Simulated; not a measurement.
# PrAg2, RPBE: a self-consistent calculation at fixed positions

Program: an electronic-structure code (development build), plane waves with its own PAW datasets. The cell matches entry 1509705 of the Crystallography Open Database, at 0.994 times its volume per atom.

## Input

Lengths are in Å, energies in eV and positions fractional. Keys for the starting density, mixing and convergence are left out.

```yaml
crystal:
  lattice:
    - [4.76736852, 0.0, 0.0]
    - [-2.38368426, 4.1286589, 0.0]
    - [0.0, 0.0, 6.85315463]
  atoms:
    - { symbol: Pr, position: [0.0, 0.0, 0.0] }
    - { symbol: Ag, position: [0.3333, 0.6667, 0.5] }
    - { symbol: Ag, position: [0.6666, 0.3333, 0.5] }
kpoints:
  mp_grid: { grid: [4, 4, 3], shift: [0.0, 0.0, 0.5] }
magnetization:
  spin_polarized: false
scf:
  occupations: { method: gaussian, width: 0.0161 }
  lower_state_search: "off"
hamiltonian:
  pseudopotentials: { kind: paw }
  xc: rpbe
basis:
  ecutwfc: 420
```

## Result

- Free energy: -22138.5098 eV per cell, -7379.5033 eV per atom (its zero depends on the PAW datasets)
- Energy extrapolated to zero smearing: -22138.5042 eV per cell
- Valence electrons: 51
- k-points at the start of the run: 14
- Spin: not polarised

Electrons near each atom are the smooth valence density's integral over a sphere (radii in Å: Pr 1.40, Ag 1.40). The spheres may overlap, only waves up to 11 Å⁻¹ are summed, and the values aren't ionic charges.

| Atom | Electrons |
|---|---|
| Pr 1 | 10.26 |
| Ag 2 | 17.94 |
| Ag 3 | 17.94 |

Long-wave Fourier components of the smooth valence density, as its integral over the cell times exp(-iG·r), in electrons:

| h k l | d, Å | Re | Im |
|---|---|---|---|
| 0 0 1 | 6.853 | -24.4 | 0.00 |
| 1 0 0 | 4.129 | -7.39 | 0.00 |
| 1 -1 0 | 4.129 | -7.39 | 0.00 |
| 0 1 0 | 4.129 | -7.38 | 0.00 |
| 1 0 1 | 3.537 | 20.8 | 0.00 |
| 1 0 -1 | 3.537 | 20.8 | 0.00 |
| 1 -1 1 | 3.537 | 20.8 | 0.00 |
| 1 -1 -1 | 3.537 | 20.8 | 0.00 |
| 0 1 1 | 3.537 | 20.8 | 0.00 |
| 0 1 -1 | 3.537 | 20.8 | 0.00 |
| 0 0 2 | 3.427 | 34.2 | 0.00 |
| 1 0 2 | 2.637 | -6.55 | 0.00 |
| 1 0 -2 | 2.637 | -6.55 | 0.00 |
| 1 -1 2 | 2.637 | -6.55 | 0.00 |

A later search on this cell and these settings reached a state 16 meV per atom lower, so the state above isn't the ground state.
